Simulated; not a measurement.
# Te4Li2K2Pb2, r2SCAN: a self-consistent calculation at fixed positions

Program: an electronic-structure code (development build), plane waves with its own PAW datasets. The cell is a stack of two films. It was generated, and needn't be a real material.

## Input

Lengths are in Å, energies in eV and positions fractional. Keys for the starting density, mixing and convergence are left out.

```yaml
crystal:
  lattice:
    - [4.691794, 0.04536, 0.00594]
    - [0.068357, 7.026823, -0.015197]
    - [0.01276, -0.021663, 9.928937]
  atoms:
    - { symbol: Te, position: [0.980169, 0.164253, 0.120499] }
    - { symbol: Te, position: [0.487019, 0.755158, 0.411392] }
    - { symbol: Li, position: [0.000848, 0.928133, 0.383546] }
    - { symbol: Li, position: [0.487862, 0.980929, 0.136937] }
    - { symbol: K, position: [0.033591, 0.617385, 0.130046] }
    - { symbol: K, position: [0.52838, 0.291933, 0.393478] }
    - { symbol: Te, position: [0.906096, 0.271126, 0.652016] }
    - { symbol: Te, position: [0.414575, 0.765585, 0.868254] }
    - { symbol: Pb, position: [0.920785, 0.761996, 0.662054] }
    - { symbol: Pb, position: [0.416298, 0.276415, 0.84631] }
kpoints:
  mp_grid: { grid: [4, 3, 2], shift: [0.0, 0.5, 0.0] }
magnetization:
  spin_polarized: false
scf:
  occupations: { method: fermi_dirac }
  lower_state_search: "off"
hamiltonian:
  pseudopotentials: { kind: paw }
  xc: r2scan
basis:
  ecutwfc: 500
```

## Result

- Free energy: -55324.5112 eV per cell, -5532.4511 eV per atom (its zero depends on the PAW datasets)
- Energy extrapolated to zero smearing: -55324.5109 eV per cell
- Valence electrons: 116
- k-points at the start of the run: 14
- Spin: not polarised

Electrons near each atom are the smooth valence density's integral over a sphere (radii in Å: Te 1.40, Li 1.40, K 1.40, Pb 1.40). The spheres may overlap, only waves up to 11 Å⁻¹ are summed, and the values aren't ionic charges.

| Atom | Electrons |
|---|---|
| Te 1 | 14.20 |
| Te 2 | 14.21 |
| Li 3 | 2.65 |
| Li 4 | 2.62 |
| K 5 | 7.85 |
| K 6 | 7.86 |
| Te 7 | 14.14 |
| Te 8 | 14.12 |
| Pb 9 | 11.85 |
| Pb 10 | 11.85 |

Long-wave Fourier components of the smooth valence density, as its integral over the cell times exp(-iG·r), in electrons:

| h k l | d, Å | Re | Im |
|---|---|---|---|
| 0 0 1 | 9.929 | -0.84 | 11.6 |
| 0 1 0 | 7.026 | 3.45 | 1.37 |
| 0 1 -1 | 5.747 | 3.11 | -2.68 |
| 0 1 1 | 5.723 | 2.80 | -11.8 |
| 0 0 2 | 4.964 | -6.42 | -0.32 |
| 1 0 0 | 4.691 | -0.29 | 0.46 |
| 1 0 1 | 4.246 | 2.36 | -14.7 |
| 1 0 -1 | 4.237 | 3.88 | -11.8 |
| 0 1 -2 | 4.063 | 17.6 | 7.40 |
| 0 1 2 | 4.046 | -15.7 | 2.59 |
| 1 1 0 | 3.937 | 9.48 | -13.1 |
| 1 -1 0 | 3.867 | -5.08 | 14.8 |
| 1 1 -1 | 3.660 | 1.13 | 2.67 |
| 1 1 1 | 3.659 | -5.03 | -1.26 |

This state isn't known to be the ground state.
